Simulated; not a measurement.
# Ir6Sn5B2, PBE: a self-consistent calculation at fixed positions

Program: an electronic-structure code (development build), plane waves with its own PAW datasets. The cell matches entry 1510730 of the Crystallography Open Database, at 1.034 times its volume per atom.

## Input

Lengths are in Å, energies in eV and positions fractional. Keys for the starting density, mixing and convergence are left out.

```yaml
crystal:
  lattice:
    - [6.662805, 0.0, 0.0]
    - [-3.331403, 5.770161, 0.0]
    - [0.0, 0.0, 5.653936]
  atoms:
    - { symbol: Ir, position: [0.2551, 0.0, 0.2545] }
    - { symbol: Ir, position: [0.7449, 0.7449, 0.7455] }
    - { symbol: Ir, position: [0.0, 0.2551, 0.2545] }
    - { symbol: Ir, position: [0.2551, 0.0, 0.7455] }
    - { symbol: Ir, position: [0.7449, 0.7449, 0.2545] }
    - { symbol: Ir, position: [0.0, 0.2551, 0.7455] }
    - { symbol: Sn, position: [0.3333, 0.6667, 0.5] }
    - { symbol: Sn, position: [0.6667, 0.3333, 0.5] }
    - { symbol: Sn, position: [0.0, 0.5968, 0.0] }
    - { symbol: Sn, position: [0.5968, 0.0, 0.0] }
    - { symbol: Sn, position: [0.4032, 0.4032, 0.0] }
    - { symbol: B, position: [0.0, 0.0, 0.0] }
    - { symbol: B, position: [0.0, 0.0, 0.5] }
kpoints:
  mp_grid: { grid: [3, 3, 3], shift: [0.0, 0.0, 0.0] }
magnetization:
  spin_polarized: false
scf:
  occupations: { method: fermi_dirac }
  lower_state_search: "off"
hamiltonian:
  pseudopotentials: { kind: paw }
  xc: pbe
basis:
  ecutwfc: 420
```

## Result

- Free energy: -102048.1715 eV per cell, -7849.8593 eV per atom (its zero depends on the PAW datasets)
- Energy extrapolated to zero smearing: -102048.0914 eV per cell
- Valence electrons: 178
- k-points at the start of the run: 8
- Spin: not polarised

Electrons near each atom are the smooth valence density's integral over a sphere (radii in Å: Ir 1.40, Sn 1.40, B 1.15). The spheres may overlap, only waves up to 11 Å⁻¹ are summed, and the values aren't ionic charges.

| Atom | Electrons |
|---|---|
| Ir 1 | 16.20 |
| Ir 2 | 16.19 |
| Ir 3 | 16.20 |
| Ir 4 | 16.20 |
| Ir 5 | 16.19 |
| Ir 6 | 16.20 |
| Sn 7 | 12.23 |
| Sn 8 | 12.23 |
| Sn 9 | 12.43 |
| Sn 10 | 12.43 |
| Sn 11 | 12.43 |
| B 12 | 3.20 |
| B 13 | 3.23 |

Long-wave Fourier components of the smooth valence density, as its integral over the cell times exp(-iG·r), in electrons:

| h k l | d, Å | Re | Im |
|---|---|---|---|
| 1 0 0 | 5.770 | 12.8 | 0.00 |
| 0 1 0 | 5.770 | 12.8 | 0.00 |
| 1 -1 0 | 5.770 | 12.8 | 0.00 |
| 0 0 1 | 5.654 | 9.11 | 0.00 |
| 0 1 1 | 4.038 | 2.95 | 0.00 |
| 0 1 -1 | 4.038 | 2.95 | 0.00 |
| 1 0 1 | 4.038 | 2.95 | 0.00 |
| 1 0 -1 | 4.038 | 2.95 | 0.00 |
| 1 -1 1 | 4.038 | 2.97 | 0.00 |
| 1 -1 -1 | 4.038 | 2.97 | 0.00 |
| 1 1 0 | 3.331 | -14.0 | -26.7 |
| 2 -1 0 | 3.331 | -14.0 | 26.7 |
| 1 -2 0 | 3.331 | -14.0 | -26.7 |
| 2 0 0 | 2.885 | -11.1 | 0.00 |

This state isn't known to be the ground state.
